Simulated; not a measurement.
# Fe2O2Br2, PBE: a self-consistent calculation at fixed positions

Program: an electronic-structure code (development build), plane waves with its own PAW datasets. The cell is a known structure type with other elements put in, then strained and with its atoms displaced. It was generated, and needn't be a real material.

## Input

Lengths are in Å, energies in eV and positions fractional. Keys for the starting density, mixing and convergence are left out.

```yaml
crystal:
  lattice:
    - [3.894869, -0.037114, 0.037869]
    - [-0.078682, 8.41294, -0.153832]
    - [0.033325, -0.063855, 3.468239]
  atoms:
    - { symbol: Fe, position: [0.049056, 0.091345, 0.502579] }
    - { symbol: Fe, position: [0.533054, 0.877091, 0.939128] }
    - { symbol: O, position: [0.966069, 0.928508, 0.992493] }
    - { symbol: O, position: [0.498301, 0.075796, 0.495767] }
    - { symbol: Br, position: [0.99266, 0.283855, 0.97327] }
    - { symbol: Br, position: [0.493975, 0.701652, 0.56481] }
kpoints:
  mp_grid: { grid: [5, 2, 5], shift: [0.0, 0.5, 0.0] }
magnetization:
  spin_polarized: false
scf:
  occupations: { method: fermi_dirac }
  lower_state_search: "off"
hamiltonian:
  pseudopotentials: { kind: paw }
  xc: pbe
basis:
  ecutwfc: 420
```

## Result

- Free energy: -15658.7398 eV per cell, -2609.7900 eV per atom (its zero depends on the PAW datasets)
- Energy extrapolated to zero smearing: -15658.5999 eV per cell
- Valence electrons: 58
- k-points at the start of the run: 25
- Spin: not polarised

Electrons near each atom are the smooth valence density's integral over a sphere (radii in Å: Fe 1.40, O 0.95, Br 1.40). The spheres may overlap, only waves up to 11 Å⁻¹ are summed, and the values aren't ionic charges.

| Atom | Electrons |
|---|---|
| Fe 1 | 16.12 |
| Fe 2 | 16.53 |
| O 3 | 5.61 |
| O 4 | 5.58 |
| Br 5 | 6.13 |
| Br 6 | 6.54 |

Long-wave Fourier components of the smooth valence density, as its integral over the cell times exp(-iG·r), in electrons:

| h k l | d, Å | Re | Im |
|---|---|---|---|
| 0 1 0 | 8.408 | 30.7 | 2.02 |
| 0 2 0 | 4.204 | 4.12 | 0.34 |
| 1 0 0 | 3.894 | -0.48 | -0.19 |
| 1 -1 0 | 3.558 | 5.52 | 17.2 |
| 1 1 0 | 3.509 | -2.54 | -17.8 |
| 0 0 1 | 3.466 | -0.58 | 6.94 |
| 0 1 -1 | 3.246 | 2.03 | 9.29 |
| 0 1 1 | 3.164 | -5.58 | 15.1 |
| 1 -2 0 | 2.883 | 10.2 | 10.4 |
| 1 2 0 | 2.831 | -2.19 | -12.1 |
| 0 3 0 | 2.803 | -4.31 | -2.39 |
| 0 2 -1 | 2.723 | -0.58 | 29.3 |
| 0 2 1 | 2.628 | -7.88 | 26.8 |
| 1 0 1 | 2.614 | -8.35 | 2.37 |

This state isn't known to be the ground state.
